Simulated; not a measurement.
# K2Al2Si2O8, PBEsol: a self-consistent calculation at fixed positions

Program: an electronic-structure code (development build), plane waves with its own PAW datasets. The cell is strained, with displaced atoms. It was generated, and needn't be a real material.

## Input

Lengths are in Å, energies in eV and positions fractional. Keys for the starting density, mixing and convergence are left out.

```yaml
crystal:
  lattice:
    - [5.05681, 0.038844, -0.035502]
    - [-2.494765, 4.531682, 0.010097]
    - [-0.059798, -0.014886, 8.92422]
  atoms:
    - { symbol: K, position: [0.045912, 0.019438, 0.252767] }
    - { symbol: K, position: [0.991236, 0.002179, 0.739034] }
    - { symbol: Al, position: [0.336978, 0.659408, 0.041817] }
    - { symbol: Al, position: [0.673346, 0.357464, 0.546209] }
    - { symbol: Si, position: [0.351042, 0.663537, 0.447132] }
    - { symbol: Si, position: [0.680993, 0.346569, 0.907628] }
    - { symbol: O, position: [0.419653, 0.990008, 0.497588] }
    - { symbol: O, position: [0.381603, 0.367482, 0.992223] }
    - { symbol: O, position: [0.018566, 0.412974, 0.478519] }
    - { symbol: O, position: [0.631195, 0.990098, 0.011142] }
    - { symbol: O, position: [0.614146, 0.621061, 0.489389] }
    - { symbol: O, position: [0.97161, 0.623804, 0.990573] }
    - { symbol: O, position: [0.310008, 0.655055, 0.254899] }
    - { symbol: O, position: [0.613997, 0.341938, 0.735285] }
kpoints:
  mp_grid: { grid: [4, 4, 2], shift: [0.5, 0.5, 0.0] }
magnetization:
  spin_polarized: false
scf:
  occupations: { method: fermi_dirac }
  lower_state_search: "off"
hamiltonian:
  pseudopotentials: { kind: paw }
  xc: pbesol
basis:
  ecutwfc: 420
```

## Result

- Free energy: -9826.4679 eV per cell, -701.8906 eV per atom (its zero depends on the PAW datasets)
- Energy extrapolated to zero smearing: -9826.4679 eV per cell
- Valence electrons: 80
- k-points at the start of the run: 16
- Spin: not polarised

Electrons near each atom are the smooth valence density's integral over a sphere (radii in Å: K 1.40, Al 1.40, Si 1.40, O 0.95). The spheres may overlap, only waves up to 11 Å⁻¹ are summed, and the values aren't ionic charges.

| Atom | Electrons |
|---|---|
| K 1 | 7.83 |
| K 2 | 7.83 |
| Al 3 | 4.40 |
| Al 4 | 5.17 |
| Si 5 | 7.83 |
| Si 6 | 6.03 |
| O 7 | 5.89 |
| O 8 | 5.83 |
| O 9 | 5.91 |
| O 10 | 5.72 |
| O 11 | 6.07 |
| O 12 | 5.81 |
| O 13 | 5.78 |
| O 14 | 5.94 |

Long-wave Fourier components of the smooth valence density, as the integral over the cell of the density times exp(-iG·r), in electrons:

| h k l | d, Å | Re | Im |
|---|---|---|---|
| 0 0 1 | 8.924 | -1.65 | -0.49 |
| 0 1 0 | 4.551 | -1.57 | 0.64 |
| 0 0 2 | 4.462 | 12.7 | 3.10 |
| 1 0 0 | 4.448 | -2.13 | -1.26 |
| 1 -1 0 | 4.392 | 1.68 | -0.79 |
| 0 1 -1 | 4.059 | -8.77 | -1.66 |
| 0 1 1 | 4.049 | 10.5 | -1.89 |
| 1 0 -1 | 4.003 | 13.0 | 3.47 |
| 1 0 1 | 3.960 | -10.4 | -0.22 |
| 1 -1 -1 | 3.957 | -8.70 | -5.09 |
| 1 -1 1 | 3.924 | 12.8 | 0.26 |
| 0 1 -2 | 3.191 | -10.3 | 5.96 |
| 0 1 2 | 3.181 | -11.6 | -1.18 |
| 1 0 -2 | 3.172 | -12.6 | 2.78 |

This state isn't known to be the ground state.
